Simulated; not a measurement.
# Rb2PbCl6, revPBE0: a self-consistent calculation at fixed positions

Program: an electronic-structure code (development build), plane waves with its own PAW datasets. The cell matches entry 1010399 of the Crystallography Open Database, at 1.034 times its volume per atom.

## Input

Lengths are in Å, energies in eV and positions fractional. Keys for the starting density, mixing and convergence are left out.

```yaml
crystal:
  lattice:
    - [0.0, 5.156084, 5.156084]
    - [5.156084, 0.0, 5.156084]
    - [5.156084, 5.156084, 0.0]
  atoms:
    - { symbol: Rb, position: [0.25, 0.25, 0.25] }
    - { symbol: Rb, position: [0.75, 0.75, 0.75] }
    - { symbol: Pb, position: [0.0, 0.0, 0.0] }
    - { symbol: Cl, position: [0.76, 0.24, 0.24] }
    - { symbol: Cl, position: [0.24, 0.76, 0.24] }
    - { symbol: Cl, position: [0.24, 0.76, 0.76] }
    - { symbol: Cl, position: [0.76, 0.24, 0.76] }
    - { symbol: Cl, position: [0.24, 0.24, 0.76] }
    - { symbol: Cl, position: [0.76, 0.76, 0.24] }
kpoints:
  mp_grid: { grid: [2, 2, 2], shift: [0, 0, 0] }
magnetization:
  spin_polarized: false
scf:
  occupations: { method: fermi_dirac }
hamiltonian:
  pseudopotentials: { kind: paw }
  xc: revpbe0
basis:
  ecutwfc: 420
```

## Result

The hybrid ran on the mesh above. Its free energy and density were then corrected to a 3×3×3 mesh, by adding the change that a revPBE run showed between the two meshes.

- Free energy: -24968.0004 eV per cell, -2774.2223 eV per atom (its zero depends on the PAW datasets)
- Valence electrons: 74
- k-points at the start of the run: 3
- Spin: not polarised

Electrons near each atom are the smooth valence density's integral over a sphere (radii in Å: Rb 1.40, Pb 1.40, Cl 1.28). The spheres may overlap, only waves up to 11 Å⁻¹ are summed, and the values aren't ionic charges.

| Atom | Electrons |
|---|---|
| Rb 1 | 7.44 |
| Rb 2 | 7.44 |
| Pb 3 | 12.06 |
| Cl 4 | 6.25 |
| Cl 5 | 6.25 |
| Cl 6 | 6.25 |
| Cl 7 | 6.25 |
| Cl 8 | 6.25 |
| Cl 9 | 6.25 |

Long-wave Fourier components of the smooth valence density, as its integral over the cell times exp(-iG·r), in electrons:

| h k l | d, Å | Re | Im |
|---|---|---|---|
| 0 0 1 | 5.954 | 13.7 | 0.00 |
| 0 1 0 | 5.954 | 13.7 | 0.00 |
| 1 0 0 | 5.954 | 13.7 | 0.00 |
| 1 1 1 | 5.954 | 13.7 | 0.00 |
| 0 1 1 | 5.156 | 8.94 | 0.00 |
| 1 0 1 | 5.156 | 8.94 | 0.00 |
| 1 1 0 | 5.156 | 8.94 | 0.00 |
| 0 1 -1 | 3.646 | 10.2 | 0.00 |
| 1 0 -1 | 3.646 | 10.2 | 0.00 |
| 1 1 2 | 3.646 | 10.2 | 0.00 |
| 1 2 1 | 3.646 | 10.2 | 0.00 |
| 1 -1 0 | 3.646 | 10.2 | 0.00 |
| 2 1 1 | 3.646 | 10.2 | 0.00 |
| 0 1 2 | 3.109 | 7.18 | 0.00 |

This state isn't known to be the ground state.
